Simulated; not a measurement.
# Ni2Pb4O4, a composed functional: a self-consistent calculation at fixed positions

Program: an electronic-structure code (development build), plane waves with its own PAW datasets. The cell is a known structure type with other elements put in, then strained and with its atoms displaced. It was generated, and needn't be a real material.

## Input

Lengths are in Å, energies in eV and positions fractional. Keys for the starting density, mixing and convergence are left out.

```yaml
crystal:
  lattice:
    - [3.044267, -0.004723, 0.002186]
    - [1.530626, -5.452349, -0.011536]
    - [-0.006418, -0.020625, -9.016151]
  atoms:
    - { symbol: Ni, position: [0.108536, 0.704359, 0.020024] }
    - { symbol: Ni, position: [0.893023, 0.260775, 0.496315] }
    - { symbol: Pb, position: [0.362324, 0.208238, 0.138249] }
    - { symbol: Pb, position: [0.647997, 0.786983, 0.640839] }
    - { symbol: Pb, position: [0.071147, 0.670707, 0.324254] }
    - { symbol: Pb, position: [0.769092, 0.314871, 0.813304] }
    - { symbol: O, position: [0.493452, 0.047278, 0.416119] }
    - { symbol: O, position: [0.52211, 0.001374, 0.931768] }
    - { symbol: O, position: [0.311177, 0.446057, 0.588844] }
    - { symbol: O, position: [0.728871, 0.59565, 0.108258] }
kpoints:
  mp_grid: { grid: [4, 2, 1], shift: [0, 0, 0] }
magnetization:
  spin_polarized: false
scf:
  occupations: { method: fermi_dirac }
hamiltonian:
  pseudopotentials: { kind: paw }
  xc:
    exchange: hjs_pbesol
    correlation: pbesol
    exx: { coeff: 0.187, omega: 0.227 }
basis:
  ecutwfc: 420
```

## Result

The hybrid ran on the mesh above. Its free energy and density were then corrected to a 6×4×2 mesh, by adding the change that a PBEsol run showed between the two meshes.

- Free energy: -61009.0991 eV per cell, -6100.9099 eV per atom (its zero depends on the PAW datasets)
- Valence electrons: 116
- k-points at the start of the run: 6
- Spin: not polarised

Electrons near each atom are the smooth valence density's integral over a sphere (radii in Å: Ni 1.38, Pb 1.40, O 0.95). The spheres may overlap, only waves up to 11 Å⁻¹ are summed, and the values aren't ionic charges.

| Atom | Electrons |
|---|---|
| Ni 1 | 18.39 |
| Ni 2 | 17.81 |
| Pb 3 | 12.10 |
| Pb 4 | 12.05 |
| Pb 5 | 12.07 |
| Pb 6 | 12.05 |
| O 7 | 5.57 |
| O 8 | 5.57 |
| O 9 | 5.64 |
| O 10 | 5.81 |

Long-wave Fourier components of the smooth valence density, as its integral over the cell times exp(-iG·r), in electrons:

| h k l | d, Å | Re | Im |
|---|---|---|---|
| 0 0 1 | 9.016 | -0.91 | -3.16 |
| 0 1 0 | 5.450 | -8.94 | -1.39 |
| 0 1 1 | 4.674 | 3.80 | 16.0 |
| 0 1 -1 | 4.655 | -6.23 | 14.4 |
| 0 0 2 | 4.508 | 23.3 | -9.02 |
| 0 1 2 | 3.482 | 7.88 | 5.70 |
| 0 1 -2 | 3.466 | -4.43 | -7.81 |
| 0 0 3 | 3.005 | -0.57 | -7.48 |
| 1 1 0 | 2.934 | -4.82 | 7.36 |
| 1 0 0 | 2.930 | 8.44 | 4.94 |
| 1 1 -1 | 2.791 | -12.6 | 8.72 |
| 1 1 1 | 2.790 | 8.68 | 21.6 |
| 1 0 -1 | 2.788 | 11.5 | -5.83 |
| 1 0 1 | 2.784 | -15.8 | -18.1 |

This state isn't known to be the ground state.
